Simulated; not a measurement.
# O6Sr2CuTe, a composed functional: a self-consistent calculation at fixed positions

Program: an electronic-structure code (development build), plane waves with its own PAW datasets. The cell is strained, with displaced atoms. It was generated, and needn't be a real material.

## Input

Lengths are in Å, energies in eV and positions fractional. Keys for the starting density, mixing and convergence are left out.

```yaml
crystal:
  lattice:
    - [0.08537, 5.362715, 0.094778]
    - [5.238785, 0.08537, 0.018355]
    - [2.64777, 2.650165, -3.948399]
  atoms:
    - { symbol: O, position: [0.195983, 0.297177, 0.029881] }
    - { symbol: O, position: [0.294776, 0.792251, 0.966823] }
    - { symbol: O, position: [0.775223, 0.701436, 0.004039] }
    - { symbol: O, position: [0.74476, 0.192313, 0.996619] }
    - { symbol: O, position: [0.290484, 0.286424, 0.447705] }
    - { symbol: O, position: [0.716736, 0.70234, 0.542131] }
    - { symbol: Sr, position: [0.711294, 0.240072, 0.517958] }
    - { symbol: Sr, position: [0.23177, 0.777813, 0.542831] }
    - { symbol: Cu, position: [0.981625, 0.008255, 0.027676] }
    - { symbol: Te, position: [0.49049, 0.472146, 0.00791] }
kpoints:
  mp_grid: { grid: [4, 4, 5], shift: [0.0, 0.5, 0.0] }
magnetization:
  spin_polarized: true
scf:
  occupations: { method: fermi_dirac }
hamiltonian:
  pseudopotentials: { kind: paw }
  xc:
    exchange: { pbe: { weight: 1.0, kappa: 1.061, mu: 0.1996 } }
    correlation: { pbe: 1.0 }
basis:
  ecutwfc: 420
```

## Result

- Free energy: -24053.5103 eV per cell, -2405.3510 eV per atom (its zero depends on the PAW datasets)
- Energy extrapolated to zero smearing: -24053.4899 eV per cell
- Valence electrons: 91
- k-points at the start of the run: 40
- Spin: collinear
- Total spin moment of the cell: about 0.8 μB

Electrons near each atom are the smooth valence density's integral over a sphere (radii in Å: O 0.95, Sr 1.40, Cu 1.40, Te 1.40). The spheres may overlap, only waves up to 11 Å⁻¹ are summed, and the values aren't ionic charges. The spin moments are the program's own, from other spheres that don't overlap.

| Atom | Electrons | Spin moment, μB |
|---|---|---|
| O 1 | 5.92 | 0.05 |
| O 2 | 5.82 | 0.04 |
| O 3 | 5.79 | 0.06 |
| O 4 | 5.97 | 0.05 |
| O 5 | 5.90 | 0.02 |
| O 6 | 5.83 | 0.04 |
| Sr 7 | 8.21 | 0.00 |
| Sr 8 | 8.21 | 0.00 |
| Cu 9 | 20.06 | 0.48 |
| Te 10 | 16.12 | 0.01 |

Long-wave Fourier components of the smooth valence density, as its integral over the cell times exp(-iG·r), in electrons:

| h k l | d, Å | Re | Im |
|---|---|---|---|
| 1 0 0 | 4.529 | 2.10 | 1.57 |
| 0 1 0 | 4.395 | 3.70 | -2.85 |
| 1 0 1 | 4.381 | 6.93 | -1.11 |
| 0 1 1 | 4.370 | -0.20 | -3.62 |
| 0 0 1 | 4.003 | 25.4 | -1.18 |
| 1 1 1 | 3.807 | 24.2 | 1.97 |
| 1 -1 0 | 3.687 | 23.5 | 0.51 |
| 1 1 0 | 2.801 | 22.1 | 2.38 |
| 1 -1 -1 | 2.740 | 19.4 | 12.0 |
| 1 1 2 | 2.718 | 20.4 | -3.14 |
| 1 -1 1 | 2.685 | 21.3 | -0.59 |
| 2 0 1 | 2.679 | 22.2 | 3.06 |
| 0 2 1 | 2.618 | 22.6 | -3.56 |
| 1 0 -1 | 2.424 | 9.32 | 3.55 |

This state isn't known to be the ground state.
